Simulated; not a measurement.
# C2PtRb2, a composed functional: a self-consistent calculation at fixed positions

Program: an electronic-structure code (development build), plane waves with its own PAW datasets. The cell is strained, with displaced atoms. It was generated, and needn't be a real material.

## Input

Lengths are in Å, energies in eV and positions fractional. Keys for the starting density, mixing and convergence are left out.

```yaml
crystal:
  lattice:
    - [5.607377, -0.023106, -0.065435]
    - [-2.823699, 4.706228, 0.009318]
    - [-0.063677, -0.026293, 5.193859]
  atoms:
    - { symbol: C, position: [0.01628, 0.024297, 0.365049] }
    - { symbol: C, position: [0.008672, 0.011635, 0.612385] }
    - { symbol: Pt, position: [0.992467, 0.992634, 0.96968] }
    - { symbol: Rb, position: [0.329594, 0.655512, 0.310351] }
    - { symbol: Rb, position: [0.676313, 0.348876, 0.724389] }
kpoints:
  mp_grid: { grid: [2, 2, 2], shift: [0, 0, 0] }
magnetization:
  spin_polarized: false
scf:
  occupations: { method: fermi_dirac, width: 0.0553 }
hamiltonian:
  pseudopotentials: { kind: paw }
  xc:
    exchange: pbe
    correlation: pbe
    exx: [{ coeff: 0.206, omega: 1.091 }, { coeff: 0.087 }]
basis:
  ecutwfc: 420
```

## Result

The hybrid ran on the mesh above. Its free energy and density were then corrected to a 4×4×4 mesh, by adding the change that a PBE run showed between the two meshes.

- Free energy: -19563.7392 eV per cell, -3912.7478 eV per atom (its zero depends on the PAW datasets)
- Valence electrons: 44
- k-points at the start of the run: 8
- Spin: not polarised

Electrons near each atom are the smooth valence density's integral over a sphere (radii in Å: C 1.06, Pt 1.40, Rb 1.40). The spheres may overlap, only waves up to 11 Å⁻¹ are summed, and the values aren't ionic charges.

| Atom | Electrons |
|---|---|
| C 1 | 4.22 |
| C 2 | 4.41 |
| Pt 3 | 17.36 |
| Rb 4 | 7.46 |
| Rb 5 | 7.47 |

Long-wave Fourier components of the smooth valence density, as its integral over the cell times exp(-iG·r), in electrons:

| h k l | d, Å | Re | Im |
|---|---|---|---|
| 0 0 1 | 5.193 | 6.58 | 2.92 |
| 1 -1 0 | 4.832 | 15.6 | 0.28 |
| 1 0 0 | 4.795 | 15.5 | 0.29 |
| 0 1 0 | 4.694 | 14.1 | 0.05 |
| 1 0 -1 | 3.569 | 18.5 | -0.32 |
| 1 -1 -1 | 3.565 | 0.92 | -2.99 |
| 1 -1 1 | 3.510 | 18.1 | 0.85 |
| 0 1 -1 | 3.500 | 2.21 | -1.69 |
| 1 0 1 | 3.478 | 0.80 | 3.86 |
| 0 1 1 | 3.465 | 17.2 | 1.92 |
| 2 -1 0 | 2.803 | 21.9 | 0.13 |
| 1 -2 0 | 2.743 | 21.1 | 0.22 |
| 1 1 0 | 2.723 | 20.9 | -0.09 |
| 0 0 2 | 2.596 | 3.21 | 4.85 |

This state isn't known to be the ground state.
